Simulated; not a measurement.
# Hf2Ge4, PBE: a self-consistent calculation at fixed positions

Program: an electronic-structure code (development build), plane waves with its own PAW datasets. The cell matches entry 2310673 of the Crystallography Open Database, at 0.978 times its volume per atom.

## Input

Lengths are in Å, energies in eV and positions fractional. Keys for the starting density, mixing and convergence are left out.

```yaml
crystal:
  lattice:
    - [3.787103, 0.0, 0.0]
    - [1.893552, -7.446362, 0.0]
    - [0.0, 0.0, -3.751767]
  atoms:
    - { symbol: Hf, position: [0.106, 0.788, 0.75] }
    - { symbol: Hf, position: [0.894, 0.212, 0.25] }
    - { symbol: Ge, position: [0.75, 0.5, 0.75] }
    - { symbol: Ge, position: [0.25, 0.5, 0.25] }
    - { symbol: Ge, position: [0.441, 0.118, 0.75] }
    - { symbol: Ge, position: [0.559, 0.882, 0.25] }
kpoints:
  mp_grid: { grid: [5, 3, 5], shift: [0.0, 0.5, 0.5] }
magnetization:
  spin_polarized: false
scf:
  occupations: { method: fermi_dirac }
  lower_state_search: "off"
hamiltonian:
  pseudopotentials: { kind: paw }
  xc: pbe
basis:
  ecutwfc: 420
```

## Result

- Free energy: -48625.3785 eV per cell, -8104.2298 eV per atom (its zero depends on the PAW datasets)
- Energy extrapolated to zero smearing: -48625.3388 eV per cell
- Valence electrons: 108
- k-points at the start of the run: 24
- Spin: not polarised

Electrons near each atom are the smooth valence density's integral over a sphere (radii in Å: Hf 1.40, Ge 1.40). The spheres may overlap, only waves up to 11 Å⁻¹ are summed, and the values aren't ionic charges.

| Atom | Electrons |
|---|---|
| Hf 1 | 24.06 |
| Hf 2 | 24.06 |
| Ge 3 | 13.12 |
| Ge 4 | 13.12 |
| Ge 5 | 13.21 |
| Ge 6 | 13.21 |

Long-wave Fourier components of the smooth valence density, as its integral over the cell times exp(-iG·r), in electrons:

| h k l | d, Å | Re | Im |
|---|---|---|---|
| 0 1 0 | 7.446 | 4.52 | 0.00 |
| 0 2 0 | 3.723 | -11.5 | 0.00 |
| 1 0 0 | 3.670 | 10.7 | 0.00 |
| 1 1 0 | 3.670 | 10.7 | 0.00 |
| 0 1 1 | 3.350 | -22.2 | 0.00 |
| 0 1 -1 | 3.350 | 22.2 | 0.00 |
| 1 -1 0 | 3.011 | -23.0 | 0.00 |
| 1 2 0 | 3.011 | -23.0 | 0.00 |
| 0 2 1 | 2.643 | 3.38 | 0.00 |
| 0 2 -1 | 2.643 | -3.38 | 0.00 |
| 1 0 1 | 2.624 | 8.07 | 0.00 |
| 1 0 -1 | 2.624 | -8.07 | 0.00 |
| 1 1 1 | 2.624 | -8.07 | 0.00 |
| 1 1 -1 | 2.624 | 8.07 | 0.00 |

This state isn't known to be the ground state.
